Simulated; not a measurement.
# I2Eu2Cu2Se2, a composed functional: a self-consistent calculation at fixed positions

Program: an electronic-structure code (development build), plane waves with its own PAW datasets. The cell is a known structure type with other elements put in, then strained and with its atoms displaced. It was generated, and needn't be a real material.

## Input

Lengths are in Å, energies in eV and positions fractional. Keys for the starting density, mixing and convergence are left out.

```yaml
crystal:
  lattice:
    - [4.50854, 0.008339, 0.021826]
    - [0.008339, 4.43889, 0.076981]
    - [0.047423, 0.167263, 9.788827]
  atoms:
    - { symbol: I, position: [0.251968, 0.727998, 0.502743] }
    - { symbol: I, position: [0.713923, 0.261974, 0.511269] }
    - { symbol: Eu, position: [0.271192, 0.251447, 0.162122], spin: 7.0 }
    - { symbol: Eu, position: [0.772347, 0.785053, 0.829469], spin: -7.0 }
    - { symbol: Cu, position: [0.270529, 0.759179, 0.979897], spin: 1.0 }
    - { symbol: Cu, position: [0.759079, 0.32669, 0.010829], spin: 1.0 }
    - { symbol: Se, position: [0.251825, 0.247834, 0.691048] }
    - { symbol: Se, position: [0.748156, 0.762363, 0.32828] }
kpoints:
  mp_grid: { grid: [4, 4, 2], shift: [0.0, 0.0, 0.5] }
magnetization:
  spin_polarized: true
scf:
  occupations: { method: fermi_dirac, width: 0.0854 }
hamiltonian:
  pseudopotentials: { kind: paw }
  xc: { exchange: { slater: 0.33, rpbe: 0.67 }, correlation: pbe }
basis:
  ecutwfc: 420
```

## Result

- Free energy: -56313.0423 eV per cell, -7039.1303 eV per atom (its zero depends on the PAW datasets)
- Energy extrapolated to zero smearing: -56312.9268 eV per cell
- Valence electrons: 138
- k-points at the start of the run: 16
- Spin: collinear
- Total spin moment of the cell: about 0.1 μB

Electrons near each atom are the smooth valence density's integral over a sphere (radii in Å: I 1.40, Eu 1.40, Cu 1.40, Se 1.40). The spheres may overlap, only waves up to 11 Å⁻¹ are summed, and the values aren't ionic charges. The spin moments are the program's own, from other spheres that don't overlap.

| Atom | Electrons | Spin moment, μB |
|---|---|---|
| I 1 | 15.11 | 0.00 |
| I 2 | 15.12 | 0.01 |
| Eu 3 | 14.79 | 6.58 |
| Eu 4 | 14.85 | -6.56 |
| Cu 5 | 18.41 | -0.01 |
| Cu 6 | 18.42 | 0.00 |
| Se 7 | 14.97 | 0.02 |
| Se 8 | 14.97 | -0.01 |

Long-wave Fourier components of the smooth valence density, as its integral over the cell times exp(-iG·r), in electrons:

| h k l | d, Å | Re | Im |
|---|---|---|---|
| 0 0 1 | 9.784 | 7.89 | 3.69 |
| 0 0 2 | 4.892 | 29.8 | 1.02 |
| 1 0 0 | 4.508 | -4.52 | -0.21 |
| 0 1 0 | 4.437 | -5.67 | 1.46 |
| 1 0 1 | 4.110 | 7.03 | 0.91 |
| 0 1 1 | 4.094 | -3.00 | 1.95 |
| 1 0 -1 | 4.080 | -3.30 | -3.72 |
| 0 1 -1 | 3.990 | -3.68 | -2.49 |
| 0 1 2 | 3.344 | -52.6 | 6.69 |
| 1 0 2 | 3.331 | -32.1 | 3.41 |
| 1 0 -2 | 3.300 | 24.8 | -0.95 |
| 0 0 3 | 3.261 | 8.39 | -0.30 |
| 0 1 -2 | 3.232 | 31.3 | -1.25 |
| 1 1 0 | 3.168 | 6.30 | -1.76 |

This state isn't known to be the ground state.
